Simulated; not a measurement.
# Ti2O6Y2, PBE +U: a self-consistent calculation at fixed positions

Program: an electronic-structure code (development build), plane waves with its own PAW datasets. The cell is a known structure type with other elements put in, at an estimated volume. It was generated, and needn't be a real material.

## Input

Lengths are in Å, energies in eV and positions fractional. Keys for the starting density, mixing and convergence are left out.

```yaml
crystal:
  lattice:
    - [4.15934493, 0.0, 0.0]
    - [0.0, 4.15934493, 0.0]
    - [0.0, 0.0, 8.31868985]
  atoms:
    - { symbol: Ti, position: [0.0, 0.0, 0.0], spin: 1.0 }
    - { symbol: Ti, position: [0.0, 0.0, 0.5], spin: 1.0 }
    - { symbol: O, position: [0.5, 0.0, 0.0] }
    - { symbol: O, position: [0.5, 0.0, 0.5] }
    - { symbol: O, position: [0.0, 0.5, 0.0] }
    - { symbol: O, position: [0.0, 0.5, 0.5] }
    - { symbol: O, position: [0.0, 0.0, 0.25] }
    - { symbol: O, position: [0.0, 0.0, 0.75] }
    - { symbol: "Y", position: [0.5, 0.5, 0.25] }
    - { symbol: "Y", position: [0.5, 0.5, 0.75] }
kpoints:
  mp_grid: { grid: [4, 4, 2], shift: [0.5, 0.5, 0.0] }
magnetization:
  spin_polarized: true
scf:
  occupations: { method: fermi_dirac, width: 0.0522 }
hamiltonian:
  pseudopotentials: { kind: paw }
  xc: pbe
  hubbard:
    projectors: all-electron-ortho-atomic
    sites: [{ species: Ti, l: d, u_eff: 2.03 }]
basis:
  ecutwfc: 420
```

## Result

- Free energy: -16110.0488 eV per cell, -1611.0049 eV per atom (its zero depends on the PAW datasets)
- Energy extrapolated to zero smearing: -16110.0294 eV per cell
- Valence electrons: 82
- k-points at the start of the run: 16 (the crystal's symmetry wasn't imposed)
- Spin: collinear
- Total spin moment of the cell: about 1.8 μB

Electrons near each atom are the smooth valence density's integral over a sphere (radii in Å: Ti 1.40, O 0.95, Y 1.40). The spheres may overlap, only waves up to 11 Å⁻¹ are summed, and the values aren't ionic charges. The spin moments are the program's own, from other spheres that don't overlap.

| Atom | Electrons | Spin moment, μB |
|---|---|---|
| Ti 1 | 11.24 | 0.59 |
| Ti 2 | 11.24 | 0.59 |
| O 3 | 5.62 | -0.02 |
| O 4 | 5.62 | -0.02 |
| O 5 | 5.62 | -0.02 |
| O 6 | 5.62 | -0.02 |
| O 7 | 5.62 | -0.01 |
| O 8 | 5.62 | -0.01 |
| Y 9 | 8.48 | 0.07 |
| Y 10 | 8.48 | 0.07 |

Long-wave Fourier components of the smooth valence density, as the integral over the cell of the density times exp(-iG·r), in electrons:

| h k l | d, Å | Re | Im |
|---|---|---|---|
| 0 1 0 | 4.159 | 14.5 | 0.00 |
| 1 0 0 | 4.159 | 14.5 | 0.00 |
| 0 0 2 | 4.159 | 14.4 | 0.00 |
| 1 1 0 | 2.941 | 15.3 | 0.00 |
| 1 -1 0 | 2.941 | 15.3 | 0.00 |
| 0 1 2 | 2.941 | 15.3 | 0.00 |
| 0 1 -2 | 2.941 | 15.3 | 0.00 |
| 1 0 2 | 2.941 | 15.3 | 0.00 |
| 1 0 -2 | 2.941 | 15.3 | 0.00 |
| 1 1 1 | 2.773 | -0.12 | 0.00 |
| 1 1 -1 | 2.773 | -0.12 | 0.00 |
| 1 -1 1 | 2.773 | 0.12 | 0.00 |
| 1 -1 -1 | 2.773 | 0.12 | 0.00 |
| 1 1 2 | 2.401 | -18.5 | 0.00 |

This state isn't known to be the ground state.
